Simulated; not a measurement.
# SO2CFH2, PBE: a self-consistent calculation at fixed positions

Program: an electronic-structure code (development build), plane waves with its own PAW datasets. The system is an isolated atom, molecule or cluster in a periodic box.

## Input

Lengths are in Å, energies in eV and positions fractional. Keys for the starting density, mixing and convergence are left out.

```yaml
crystal:
  lattice:
    - [11.944939, 0.0, 0.0]
    - [0.0, 11.902723, 0.0]
    - [0.0, 0.0, 13.198267]
  atoms:
    - { symbol: S, position: [0.401200731, 0.493689938, 0.532356523] }
    - { symbol: O, position: [0.442530757, 0.551116433, 0.414133566] }
    - { symbol: C, position: [0.532220583, 0.480220394, 0.379109956], spin: 1.0 }
    - { symbol: O, position: [0.404238073, 0.624107649, 0.593333351] }
    - { symbol: F, position: [0.498577863, 0.375892351, 0.345602119] }
    - { symbol: H, position: [0.598799269, 0.471015718, 0.428950918] }
    - { symbol: H, position: [0.434139481, 0.608605234, 0.654397881] }
kpoints:
  mp_grid: { grid: [1, 1, 1], shift: [0.0, 0.0, 0.0] }
magnetization:
  spin_polarized: true
scf:
  occupations: { method: gaussian, width: 0.0157 }
hamiltonian:
  pseudopotentials: { kind: paw }
  xc: pbe
basis:
  ecutwfc: 420
```

## Result

- Free energy: -3122.3990 eV per cell, -446.0570 eV per atom (its zero depends on the PAW datasets)
- Energy extrapolated to zero smearing: -3122.3990 eV per cell
- Valence electrons: 31
- k-points at the start of the run: 1
- Spin: collinear
- Total spin moment of the cell: about 1.0 μB

Electrons near each atom are the smooth valence density's integral over a sphere (radii in Å: S 1.32, O 0.95, C 1.06, F 0.96, H 0.66). The spheres may overlap, only waves up to 11 Å⁻¹ are summed, and the values aren't ionic charges. The spin moments are the program's own, from other spheres that don't overlap.

| Atom | Electrons | Spin moment, μB |
|---|---|---|
| S 1 | 5.63 | 0.06 |
| O 2 | 5.74 | -0.01 |
| C 3 | 4.63 | 0.15 |
| O 4 | 5.87 | 0.01 |
| F 5 | 6.79 | 0.07 |
| H 6 | 0.94 | 0.01 |
| H 7 | 1.24 | 0.00 |

Long-wave Fourier components of the smooth valence density, as its integral over the cell times exp(-iG·r), in electrons:

| h k l | d, Å | Re | Im |
|---|---|---|---|
| 0 0 1 | 13.198 | -23.7 | -6.75 |
| 1 0 0 | 11.945 | -27.2 | -7.90 |
| 0 1 0 | 11.903 | -25.7 | 0.93 |
| 1 0 1 | 8.856 | 22.9 | 14.0 |
| 1 0 -1 | 8.856 | 18.2 | -0.26 |
| 0 1 1 | 8.839 | 13.9 | 3.89 |
| 0 1 -1 | 8.839 | 26.0 | -7.87 |
| 1 1 0 | 8.431 | 25.8 | 6.40 |
| 1 -1 0 | 8.431 | 19.3 | 6.53 |
| 1 1 1 | 7.105 | -16.1 | -9.46 |
| 1 1 -1 | 7.105 | -23.7 | 0.64 |
| 1 -1 1 | 7.105 | -21.9 | -14.1 |
| 1 -1 -1 | 7.105 | -7.39 | 0.16 |
| 0 0 2 | 6.599 | 7.49 | 7.33 |

This state isn't known to be the ground state.
